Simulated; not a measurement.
# CdTiC2O6, a composed functional: a self-consistent calculation at fixed positions

Program: an electronic-structure code (development build), plane waves with its own PAW datasets. The cell is a known structure type with other elements put in, at an estimated volume. It was generated, and needn't be a real material.

## Input

Lengths are in Å, energies in eV and positions fractional. Keys for the starting density, mixing and convergence are left out.

```yaml
crystal:
  lattice:
    - [2.346188, 4.063713, 0.0]
    - [-2.346188, 4.063713, 0.0]
    - [0.0, -2.709142, 5.12131]
  atoms:
    - { symbol: Cd, position: [0.0, 0.0, 0.0] }
    - { symbol: Ti, position: [0.5, 0.5, 0.5] }
    - { symbol: C, position: [0.2435, 0.2435, 0.7305] }
    - { symbol: C, position: [0.7565, 0.7565, 0.2695] }
    - { symbol: O, position: [0.7618, 0.7662, 0.8367] }
    - { symbol: O, position: [0.3087, 0.7618, 0.8367] }
    - { symbol: O, position: [0.7662, 0.3087, 0.8367] }
    - { symbol: O, position: [0.2382, 0.2338, 0.1633] }
    - { symbol: O, position: [0.6913, 0.2382, 0.1633] }
    - { symbol: O, position: [0.2338, 0.6913, 0.1633] }
kpoints:
  mp_grid: { grid: [5, 5, 4], shift: [0.0, 0.0, 0.0] }
magnetization:
  spin_polarized: false
scf:
  occupations: { method: fermi_dirac }
  lower_state_search: "off"
hamiltonian:
  pseudopotentials: { kind: paw }
  xc:
    exchange: { pbe: { weight: 1.0, kappa: 0.529, mu: 0.1644 } }
    correlation: lyp
basis:
  ecutwfc: 420
```

## Result

- Free energy: -14517.9868 eV per cell, -1451.7987 eV per atom (its zero depends on the PAW datasets)
- Energy extrapolated to zero smearing: -14517.9116 eV per cell
- Valence electrons: 76
- k-points at the start of the run: 51
- Spin: not polarised

Electrons near each atom are the smooth valence density's integral over a sphere (radii in Å: Cd 1.40, Ti 1.40, C 1.06, O 0.95). The spheres may overlap, only waves up to 11 Å⁻¹ are summed, and the values aren't ionic charges.

| Atom | Electrons |
|---|---|
| Cd 1 | 23.35 |
| Ti 2 | 10.92 |
| C 3 | 2.89 |
| C 4 | 2.89 |
| O 5 | 5.77 |
| O 6 | 5.77 |
| O 7 | 5.77 |
| O 8 | 5.77 |
| O 9 | 5.77 |
| O 10 | 5.77 |

Long-wave Fourier components of the smooth valence density, as its integral over the cell times exp(-iG·r), in electrons:

| h k l | d, Å | Re | Im |
|---|---|---|---|
| 0 0 1 | 5.121 | 23.4 | 0.00 |
| 0 1 0 | 3.929 | 5.13 | 0.00 |
| 1 0 0 | 3.929 | 5.13 | 0.00 |
| 1 1 -1 | 3.929 | 5.13 | 0.00 |
| 0 1 -1 | 3.592 | 25.5 | 0.00 |
| 1 0 -1 | 3.592 | 25.5 | 0.00 |
| 1 1 0 | 3.592 | 25.5 | 0.00 |
| 0 1 1 | 2.791 | 14.4 | 0.00 |
| 1 0 1 | 2.791 | 14.4 | 0.00 |
| 1 1 -2 | 2.791 | 14.4 | 0.00 |
| 0 0 2 | 2.561 | 3.75 | 0.00 |
| 0 1 -2 | 2.451 | 13.6 | 0.00 |
| 1 0 -2 | 2.451 | 13.6 | 0.00 |
| 1 1 1 | 2.451 | 13.6 | 0.00 |

This state isn't known to be the ground state.
